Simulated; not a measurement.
# Fe2O4, PBE +U: a self-consistent calculation at fixed positions

Program: an electronic-structure code (development build), plane waves with its own PAW datasets. The cell is a known structure type with other elements put in, at an estimated volume. It was generated, and needn't be a real material.

## Input

Lengths are in Å, energies in eV and positions fractional. Keys for the starting density, mixing and convergence are left out.

```yaml
crystal:
  lattice:
    - [4.57042695, 0.0, 0.0]
    - [0.0, 4.57042695, 0.0]
    - [0.0, 0.0, 3.00437782]
  atoms:
    - { symbol: Fe, position: [0.0, 0.0, 0.0], spin: 4.0 }
    - { symbol: Fe, position: [0.5, 0.5, 0.5], spin: 4.0 }
    - { symbol: O, position: [0.304, 0.304, 0.0] }
    - { symbol: O, position: [0.696, 0.696, 0.0] }
    - { symbol: O, position: [0.804, 0.196, 0.5] }
    - { symbol: O, position: [0.196, 0.804, 0.5] }
kpoints:
  mp_grid: { grid: [4, 4, 6], shift: [0.0, 0.0, 0.0] }
magnetization:
  spin_polarized: true
scf:
  occupations: { method: fermi_dirac, width: 0.0255 }
hamiltonian:
  pseudopotentials: { kind: paw }
  xc: pbe
  hubbard:
    projectors: all-electron-ortho-atomic
    sites: [{ species: Fe, l: d, u_eff: 2.72 }]
basis:
  ecutwfc: 420
```

## Result

- Free energy: -11223.8151 eV per cell, -1870.6359 eV per atom (its zero depends on the PAW datasets)
- Energy extrapolated to zero smearing: -11223.8135 eV per cell
- Valence electrons: 56
- k-points at the start of the run: 24
- Spin: collinear
- Total spin moment of the cell: about 8.0 μB

Electrons near each atom are the smooth valence density's integral over a sphere (radii in Å: Fe 1.40, O 0.95). The spheres may overlap, only waves up to 11 Å⁻¹ are summed, and the values aren't ionic charges. The spin moments are the program's own, from other spheres that don't overlap.

| Atom | Electrons | Spin moment, μB |
|---|---|---|
| Fe 1 | 16.12 | 3.41 |
| Fe 2 | 16.12 | 3.41 |
| O 3 | 5.63 | 0.12 |
| O 4 | 5.63 | 0.12 |
| O 5 | 5.63 | 0.12 |
| O 6 | 5.63 | 0.12 |

Long-wave Fourier components of the smooth valence density, as its integral over the cell times exp(-iG·r), in electrons:

| h k l | d, Å | Re | Im |
|---|---|---|---|
| 1 1 0 | 3.232 | 25.0 | 0.00 |
| 1 -1 0 | 3.232 | 25.0 | 0.00 |
| 0 1 1 | 2.510 | 14.8 | 0.00 |
| 0 1 -1 | 2.510 | 14.8 | 0.00 |
| 1 0 1 | 2.510 | 14.8 | 0.00 |
| 1 0 -1 | 2.510 | 14.8 | 0.00 |
| 0 2 0 | 2.285 | 7.76 | 0.00 |
| 2 0 0 | 2.285 | 7.76 | 0.00 |
| 1 1 1 | 2.200 | -12.1 | 0.00 |
| 1 1 -1 | 2.200 | -12.1 | 0.00 |
| 1 -1 1 | 2.200 | 12.1 | 0.00 |
| 1 -1 -1 | 2.200 | 12.1 | 0.00 |
| 1 2 0 | 2.044 | 7.32 | 0.00 |
| 1 -2 0 | 2.044 | -7.32 | 0.00 |

This state isn't known to be the ground state.
